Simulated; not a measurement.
# Ga, PBE: a self-consistent calculation at fixed positions

Program: an electronic-structure code (development build), plane waves with its own PAW datasets. The cell is a known structure type with other elements put in, then strained and with its atoms displaced. It was generated, and needn't be a real material.

## Input

Lengths are in Å, energies in eV and positions fractional. Keys for the starting density, mixing and convergence are left out.

```yaml
crystal:
  lattice:
    - [-1.755691, 1.701286, 1.479173]
    - [1.724205, -1.749454, 1.499434]
    - [1.799007, 1.79277, -1.537676]
  atoms:
    - { symbol: Ga, position: [0.016905, 0.036954, 0.987739] }
kpoints:
  mp_grid: { grid: [8, 8, 7], shift: [0.0, 0.5, 0.0] }
magnetization:
  spin_polarized: false
scf:
  occupations: { method: fermi_dirac }
  lower_state_search: "off"
hamiltonian:
  pseudopotentials: { kind: paw }
  xc: pbe
basis:
  ecutwfc: 420
```

## Result

- Free energy: -3782.9827 eV per cell, -3782.9827 eV per atom (its zero depends on the PAW datasets)
- Energy extrapolated to zero smearing: -3782.9758 eV per cell
- Valence electrons: 13
- k-points at the start of the run: 224
- Spin: not polarised

Electrons near each atom are the smooth valence density's integral over a sphere (radii in Å: Ga 1.40). The spheres may overlap, only waves up to 11 Å⁻¹ are summed, and the values aren't ionic charges.

| Atom | Electrons |
|---|---|
| Ga 1 | 11.77 |

Long-wave Fourier components of the smooth valence density, as its integral over the cell times exp(-iG·r), in electrons:

| h k l | d, Å | Re | Im |
|---|---|---|---|
| 0 0 1 | 2.510 | 8.11 | 0.63 |
| 1 -1 0 | 2.450 | 7.94 | 1.00 |
| 0 1 -1 | 2.303 | 7.31 | -2.34 |
| 1 0 -1 | 2.297 | 7.53 | -1.40 |
| 0 1 0 | 2.251 | 7.35 | -1.74 |
| 1 0 0 | 2.230 | 7.45 | -0.80 |
| 1 -1 -1 | 1.761 | 6.24 | 0.30 |
| 1 -1 1 | 1.746 | 6.08 | 1.25 |
| 1 1 -1 | 1.488 | 4.88 | -2.15 |
| 1 0 -2 | 1.421 | 4.91 | -1.31 |
| 0 1 -2 | 1.418 | 4.70 | -1.91 |
| 1 -2 1 | 1.386 | 4.48 | 2.08 |
| 2 -1 -1 | 1.382 | 4.92 | -0.28 |
| 0 1 1 | 1.382 | 4.87 | -0.76 |

This state isn't known to be the ground state.
